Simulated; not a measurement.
# B4Hf4Ni4, r2SCAN: a self-consistent calculation at fixed positions

Program: an electronic-structure code (development build), plane waves with its own PAW datasets. The cell is a known structure type with other elements put in, at an estimated volume. It was generated, and needn't be a real material.

## Input

Lengths are in Å, energies in eV and positions fractional. Keys for the starting density, mixing and convergence are left out.

```yaml
crystal:
  lattice:
    - [5.957337, 0.0, 0.0]
    - [0.0, 3.532194, 0.0]
    - [0.0, 0.0, 6.827878]
  atoms:
    - { symbol: B, position: [0.7573, 0.25, 0.6223] }
    - { symbol: B, position: [0.7427, 0.75, 0.1223] }
    - { symbol: B, position: [0.2573, 0.25, 0.8777] }
    - { symbol: B, position: [0.2427, 0.75, 0.3777] }
    - { symbol: Hf, position: [0.0257, 0.25, 0.1779] }
    - { symbol: Hf, position: [0.4743, 0.75, 0.6779] }
    - { symbol: Hf, position: [0.5257, 0.25, 0.3221] }
    - { symbol: Hf, position: [0.9743, 0.75, 0.8221] }
    - { symbol: Ni, position: [0.1448, 0.25, 0.5631] }
    - { symbol: Ni, position: [0.3552, 0.75, 0.0631] }
    - { symbol: Ni, position: [0.6448, 0.25, 0.9369] }
    - { symbol: Ni, position: [0.8552, 0.75, 0.4369] }
kpoints:
  mp_grid: { grid: [3, 5, 3], shift: [0.5, 0.5, 0.0] }
magnetization:
  spin_polarized: false
scf:
  occupations: { method: fermi_dirac }
  lower_state_search: "off"
hamiltonian:
  pseudopotentials: { kind: paw }
  xc: r2scan
basis:
  ecutwfc: 500
```

## Result

- Free energy: -86946.9545 eV per cell, -7245.5795 eV per atom (its zero depends on the PAW datasets)
- Energy extrapolated to zero smearing: -86946.8143 eV per cell
- Valence electrons: 188
- k-points at the start of the run: 12
- Spin: not polarised

Electrons near each atom are the smooth valence density's integral over a sphere (radii in Å: B 1.15, Hf 1.40, Ni 1.38). The spheres may overlap, only waves up to 11 Å⁻¹ are summed, and the values aren't ionic charges.

| Atom | Electrons |
|---|---|
| B 1 | 2.91 |
| B 2 | 2.91 |
| B 3 | 2.91 |
| B 4 | 2.91 |
| Hf 5 | 24.21 |
| Hf 6 | 24.21 |
| Hf 7 | 24.21 |
| Hf 8 | 24.21 |
| Ni 9 | 18.10 |
| Ni 10 | 18.10 |
| Ni 11 | 18.10 |
| Ni 12 | 18.10 |

Long-wave Fourier components of the smooth valence density, as its integral over the cell times exp(-iG·r), in electrons:

| h k l | d, Å | Re | Im |
|---|---|---|---|
| 1 0 1 | 4.489 | 0.95 | 0.00 |
| 1 0 -1 | 4.489 | 0.95 | 0.00 |
| 0 0 2 | 3.414 | -5.67 | 0.00 |
| 0 1 1 | 3.137 | -38.6 | 0.00 |
| 0 1 -1 | 3.137 | 38.6 | 0.00 |
| 2 0 0 | 2.979 | 46.8 | 0.00 |
| 1 0 2 | 2.962 | -33.7 | 0.00 |
| 1 0 -2 | 2.962 | 33.7 | 0.00 |
| 1 1 1 | 2.776 | 30.0 | 0.00 |
| 1 1 -1 | 2.776 | 30.0 | 0.00 |
| 1 -1 1 | 2.776 | -30.0 | 0.00 |
| 1 -1 -1 | 2.776 | -30.0 | 0.00 |
| 2 0 1 | 2.730 | 0.59 | 0.00 |
| 2 0 -1 | 2.730 | -0.59 | 0.00 |

This state isn't known to be the ground state.
